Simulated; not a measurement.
# Al17N18, PBE: a self-consistent calculation at fixed positions

Program: an electronic-structure code (development build), plane waves with its own PAW datasets. The cell is a crystal's, with a point defect. It was generated, and needn't be a real material.

## Input

Lengths are in Å, energies in eV and positions fractional. Keys for the starting density, mixing and convergence are left out.

```yaml
crystal:
  lattice:
    - [9.37902295, 0.0, 0.0]
    - [-4.68951147, 8.12247213, 0.0]
    - [0.0, 0.0, 5.04904069]
  atoms:
    - { symbol: Al, position: [0.111111111, 0.222222222, 0.0] }
    - { symbol: Al, position: [0.111111111, 0.555555556, 0.0] }
    - { symbol: Al, position: [0.444444444, 0.888888889, 0.0] }
    - { symbol: Al, position: [0.444444444, 0.222222222, 0.0] }
    - { symbol: Al, position: [0.444444444, 0.555555556, 0.0] }
    - { symbol: Al, position: [0.777777778, 0.888888889, 0.0] }
    - { symbol: Al, position: [0.777777778, 0.222222222, 0.0] }
    - { symbol: Al, position: [0.777777778, 0.555555556, 0.0] }
    - { symbol: Al, position: [0.222222222, 0.777777778, 0.5] }
    - { symbol: Al, position: [0.222222222, 0.111111111, 0.5] }
    - { symbol: Al, position: [0.222222222, 0.444444444, 0.5] }
    - { symbol: Al, position: [0.555555556, 0.777777778, 0.5] }
    - { symbol: Al, position: [0.555555556, 0.111111111, 0.5] }
    - { symbol: Al, position: [0.555555556, 0.444444444, 0.5] }
    - { symbol: Al, position: [0.888888889, 0.777777778, 0.5] }
    - { symbol: Al, position: [0.888888889, 0.111111111, 0.5] }
    - { symbol: Al, position: [0.888888889, 0.444444444, 0.5] }
    - { symbol: "N", position: [0.111111111, 0.888888889, 0.402679956], spin: 0.5 }
    - { symbol: "N", position: [0.111111111, 0.222222222, 0.379] }
    - { symbol: "N", position: [0.111111111, 0.555555556, 0.379] }
    - { symbol: "N", position: [0.444444444, 0.888888889, 0.379] }
    - { symbol: "N", position: [0.444444444, 0.222222222, 0.379] }
    - { symbol: "N", position: [0.444444444, 0.555555556, 0.379] }
    - { symbol: "N", position: [0.777777778, 0.888888889, 0.379] }
    - { symbol: "N", position: [0.777777778, 0.222222222, 0.379] }
    - { symbol: "N", position: [0.777777778, 0.555555556, 0.379] }
    - { symbol: "N", position: [0.229193616, 0.770806384, 0.871408152], spin: 0.5 }
    - { symbol: "N", position: [0.229193616, 0.125053898, 0.871408152], spin: 0.5 }
    - { symbol: "N", position: [0.222222222, 0.444444444, 0.879] }
    - { symbol: "N", position: [0.555555556, 0.777777778, 0.879] }
    - { symbol: "N", position: [0.555555556, 0.111111111, 0.879] }
    - { symbol: "N", position: [0.555555556, 0.444444444, 0.879] }
    - { symbol: "N", position: [0.874946102, 0.770806384, 0.871408152], spin: 0.5 }
    - { symbol: "N", position: [0.888888889, 0.111111111, 0.879] }
    - { symbol: "N", position: [0.888888889, 0.444444444, 0.879] }
kpoints:
  mp_grid: { grid: [3, 3, 4], shift: [0.0, 0.0, 0.5] }
magnetization:
  spin_polarized: true
scf:
  occupations: { method: gaussian, width: 0.0195 }
hamiltonian:
  pseudopotentials: { kind: paw }
  xc: pbe
basis:
  ecutwfc: 420
total_charge: -1
```

## Result

- Free energy: -16082.8074 eV per cell, -459.5088 eV per atom (its zero depends on the PAW datasets)
- Energy extrapolated to zero smearing: -16082.8070 eV per cell
- Valence electrons: 142
- k-points at the start of the run: 8
- Spin: collinear
- Total spin moment of the cell: about 2.0 μB

Electrons near each atom are the smooth valence density's integral over a sphere (radii in Å: Al 1.40, N 1.02). The spheres may overlap, only waves up to 11 Å⁻¹ are summed, and the values aren't ionic charges. The spin moments are the program's own, from other spheres that don't overlap.

| Atom | Electrons | Spin moment, μB |
|---|---|---|
| Al 1 | 3.41 | 0.00 |
| Al 2 | 3.41 | 0.00 |
| Al 3 | 3.41 | 0.00 |
| Al 4 | 3.41 | 0.00 |
| Al 5 | 3.34 | 0.00 |
| Al 6 | 3.41 | 0.00 |
| Al 7 | 3.36 | 0.00 |
| Al 8 | 3.41 | 0.00 |
| Al 9 | 3.45 | 0.00 |
| Al 10 | 3.45 | 0.00 |
| Al 11 | 3.35 | 0.00 |
| Al 12 | 3.35 | 0.00 |
| Al 13 | 3.35 | 0.00 |
| Al 14 | 3.35 | 0.00 |
| Al 15 | 3.45 | 0.00 |
| Al 16 | 3.35 | 0.00 |
| Al 17 | 3.35 | 0.00 |
| N 18 | 4.95 | 0.41 |
| N 19 | 5.16 | 0.00 |
| N 20 | 5.16 | 0.00 |
| N 21 | 5.16 | 0.00 |
| N 22 | 5.16 | 0.00 |
| N 23 | 5.16 | 0.00 |
| N 24 | 5.16 | 0.00 |
| N 25 | 5.16 | 0.00 |
| N 26 | 5.16 | 0.00 |
| N 27 | 4.98 | 0.30 |
| N 28 | 4.98 | 0.30 |
| N 29 | 5.15 | 0.04 |
| N 30 | 5.15 | 0.04 |
| N 31 | 5.16 | 0.00 |
| N 32 | 5.15 | 0.04 |
| N 33 | 4.98 | 0.30 |
| N 34 | 5.16 | 0.00 |
| N 35 | 5.16 | 0.00 |

Long-wave Fourier components of the smooth valence density, as its integral over the cell times exp(-iG·r), in electrons:

| h k l | d, Å | Re | Im |
|---|---|---|---|
| 0 1 0 | 8.123 | -2.42 | -1.68 |
| 1 0 0 | 8.123 | -2.42 | 1.68 |
| 1 -1 0 | 8.123 | -0.24 | 2.94 |
| 0 0 1 | 5.049 | -2.37 | 1.06 |
| 1 1 0 | 4.689 | -2.41 | 0.00 |
| 1 -2 0 | 4.689 | 1.21 | 2.09 |
| 2 -1 0 | 4.689 | 1.21 | 2.09 |
| 0 1 1 | 4.288 | -2.20 | -1.25 |
| 0 1 -1 | 4.288 | -1.42 | -1.46 |
| 1 0 1 | 4.288 | -1.42 | 1.46 |
| 1 0 -1 | 4.288 | -2.20 | 1.25 |
| 1 -1 1 | 4.288 | 0.01 | 2.53 |
| 1 -1 -1 | 4.288 | -0.56 | 1.96 |
| 0 2 0 | 4.061 | -1.22 | -1.86 |

This state isn't known to be the ground state.
